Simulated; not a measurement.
# F6NaTl2RhO, PBE: a self-consistent calculation at fixed positions

Program: an electronic-structure code (development build), plane waves with its own PAW datasets. The cell is a crystal's, with a point defect. It was generated, and needn't be a real material.

## Input

Lengths are in Å, energies in eV and positions fractional. Keys for the starting density, mixing and convergence are left out.

```yaml
crystal:
  lattice:
    - [-0.067954, 4.154885, 4.12437]
    - [4.223519, -0.051855, 4.108271]
    - [4.24463, 4.159898, -0.072966]
  atoms:
    - { symbol: F, position: [0.771792, 0.225569, 0.233253] }
    - { symbol: F, position: [0.231165, 0.767115, 0.231793] }
    - { symbol: F, position: [0.229315, 0.768903, 0.769159] }
    - { symbol: F, position: [0.766511, 0.231825, 0.766322] }
    - { symbol: F, position: [0.236206, 0.232599, 0.761663] }
    - { symbol: F, position: [0.764927, 0.768139, 0.22487] }
    - { symbol: Na, position: [0.501956, 0.505593, 0.496484] }
    - { symbol: Tl, position: [0.243798, 0.254955, 0.248992] }
    - { symbol: Tl, position: [0.761028, 0.744967, 0.745646] }
    - { symbol: Rh, position: [0.992889, 0.006251, 0.005356] }
    - { symbol: O, position: [0.345114, 0.650725, 0.006232] }
kpoints:
  mp_grid: { grid: [4, 4, 4], shift: [0.5, 0.0, 0.5] }
magnetization:
  spin_polarized: false
scf:
  occupations: { method: fermi_dirac }
  lower_state_search: "off"
hamiltonian:
  pseudopotentials: { kind: paw }
  xc: pbe
basis:
  ecutwfc: 420
```

## Result

- Free energy: -36187.5913 eV per cell, -3289.7810 eV per atom (its zero depends on the PAW datasets)
- Energy extrapolated to zero smearing: -36187.5795 eV per cell
- Valence electrons: 100
- k-points at the start of the run: 32
- Spin: not polarised

Electrons near each atom are the smooth valence density's integral over a sphere (radii in Å: F 0.96, Na 1.40, Tl 1.40, Rh 1.40, O 0.95). The spheres may overlap, only waves up to 11 Å⁻¹ are summed, and the values aren't ionic charges.

| Atom | Electrons |
|---|---|
| F 1 | 6.73 |
| F 2 | 6.80 |
| F 3 | 6.77 |
| F 4 | 6.71 |
| F 5 | 6.71 |
| F 6 | 6.73 |
| Na 7 | 8.48 |
| Tl 8 | 11.25 |
| Tl 9 | 11.21 |
| Rh 10 | 17.03 |
| O 11 | 5.74 |

Long-wave Fourier components of the smooth valence density, as its integral over the cell times exp(-iG·r), in electrons:

| h k l | d, Å | Re | Im |
|---|---|---|---|
| 0 0 1 | 4.889 | 15.4 | -0.76 |
| 1 0 0 | 4.879 | 8.50 | -3.53 |
| 0 1 0 | 4.856 | 7.01 | 3.88 |
| 1 1 1 | 4.776 | 14.9 | -0.16 |
| 0 1 1 | 4.267 | 12.1 | 3.29 |
| 1 0 1 | 4.183 | 11.9 | -3.63 |
| 1 1 0 | 4.152 | 19.7 | 0.47 |
| 1 0 -1 | 3.008 | 18.3 | -3.01 |
| 1 -1 0 | 3.004 | 19.4 | 4.95 |
| 1 1 2 | 2.970 | 25.1 | -0.01 |
| 0 1 -1 | 2.967 | 17.7 | 3.47 |
| 1 2 1 | 2.945 | 17.7 | 2.01 |
| 2 1 1 | 2.926 | 17.5 | -4.26 |
| 1 -1 -1 | 2.582 | -1.26 | 4.69 |

This state isn't known to be the ground state.
